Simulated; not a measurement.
# K2Au8Sn4, PBE: a self-consistent calculation at fixed positions

Program: an electronic-structure code (development build), plane waves with its own PAW datasets. The cell is strained, with displaced atoms. It was generated, and needn't be a real material.

## Input

Lengths are in Å, energies in eV and positions fractional. Keys for the starting density, mixing and convergence are left out.

```yaml
crystal:
  lattice:
    - [-4.632745, 4.393515, 4.101782]
    - [4.537814, -4.429523, 4.03804]
    - [4.601467, 4.398245, -4.140736]
  atoms:
    - { symbol: K, position: [0.498967, 0.016178, 0.492175] }
    - { symbol: K, position: [0.035594, 0.536233, 0.508329] }
    - { symbol: Au, position: [0.196613, 0.184152, 0.2811] }
    - { symbol: Au, position: [0.745455, 0.049408, 0.005] }
    - { symbol: Au, position: [0.949783, 0.923814, 0.681348] }
    - { symbol: Au, position: [0.052844, 0.765292, 0.999481] }
    - { symbol: Au, position: [0.735349, 0.433668, 0.985986] }
    - { symbol: Au, position: [0.290602, 0.228756, 0.714399] }
    - { symbol: Au, position: [0.420999, 0.763804, 0.983907] }
    - { symbol: Au, position: [0.549295, 0.621152, 0.320598] }
    - { symbol: Sn, position: [0.591898, 0.601815, 0.719538] }
    - { symbol: Sn, position: [0.408721, 0.113891, 0.983393] }
    - { symbol: Sn, position: [0.88504, 0.914969, 0.297479] }
    - { symbol: Sn, position: [0.154514, 0.40115, 0.022011] }
kpoints:
  mp_grid: { grid: [3, 3, 3], shift: [0.5, 0.5, 0.5] }
magnetization:
  spin_polarized: false
scf:
  occupations: { method: gaussian, width: 0.0249 }
  lower_state_search: "off"
hamiltonian:
  pseudopotentials: { kind: paw }
  xc: pbe
basis:
  ecutwfc: 420
```

## Result

- Free energy: -132367.3458 eV per cell, -9454.8104 eV per atom (its zero depends on the PAW datasets)
- Energy extrapolated to zero smearing: -132367.3445 eV per cell
- Valence electrons: 226
- k-points at the start of the run: 14
- Spin: not polarised

Electrons near each atom are the smooth valence density's integral over a sphere (radii in Å: K 1.40, Au 1.40, Sn 1.40). The spheres may overlap, only waves up to 11 Å⁻¹ are summed, and the values aren't ionic charges.

| Atom | Electrons |
|---|---|
| K 1 | 7.87 |
| K 2 | 7.85 |
| Au 3 | 17.96 |
| Au 4 | 18.03 |
| Au 5 | 17.98 |
| Au 6 | 17.91 |
| Au 7 | 17.97 |
| Au 8 | 18.11 |
| Au 9 | 18.07 |
| Au 10 | 17.98 |
| Sn 11 | 12.22 |
| Sn 12 | 12.46 |
| Sn 13 | 12.41 |
| Sn 14 | 12.30 |

Long-wave Fourier components of the smooth valence density, as its integral over the cell times exp(-iG·r), in electrons:

| h k l | d, Å | Re | Im |
|---|---|---|---|
| 1 -1 0 | 6.358 | 45.9 | -2.88 |
| 0 0 1 | 6.313 | 49.2 | 2.62 |
| 1 0 -1 | 6.148 | -5.19 | 6.05 |
| 0 1 0 | 6.009 | 15.5 | 8.17 |
| 0 1 -1 | 5.999 | -2.92 | 0.49 |
| 1 0 0 | 5.946 | -4.15 | -5.37 |
| 1 -1 -1 | 4.569 | -51.8 | -1.13 |
| 1 -1 1 | 4.396 | -17.6 | -3.02 |
| 1 1 -1 | 4.069 | 22.8 | 3.21 |
| 2 -1 -1 | 3.661 | 14.1 | -12.0 |
| 1 0 -2 | 3.656 | 0.69 | 27.2 |
| 1 -2 0 | 3.614 | 17.3 | 8.70 |
| 0 1 1 | 3.585 | 0.57 | 2.13 |
| 0 1 -2 | 3.579 | 1.12 | 17.0 |

This state isn't known to be the ground state.
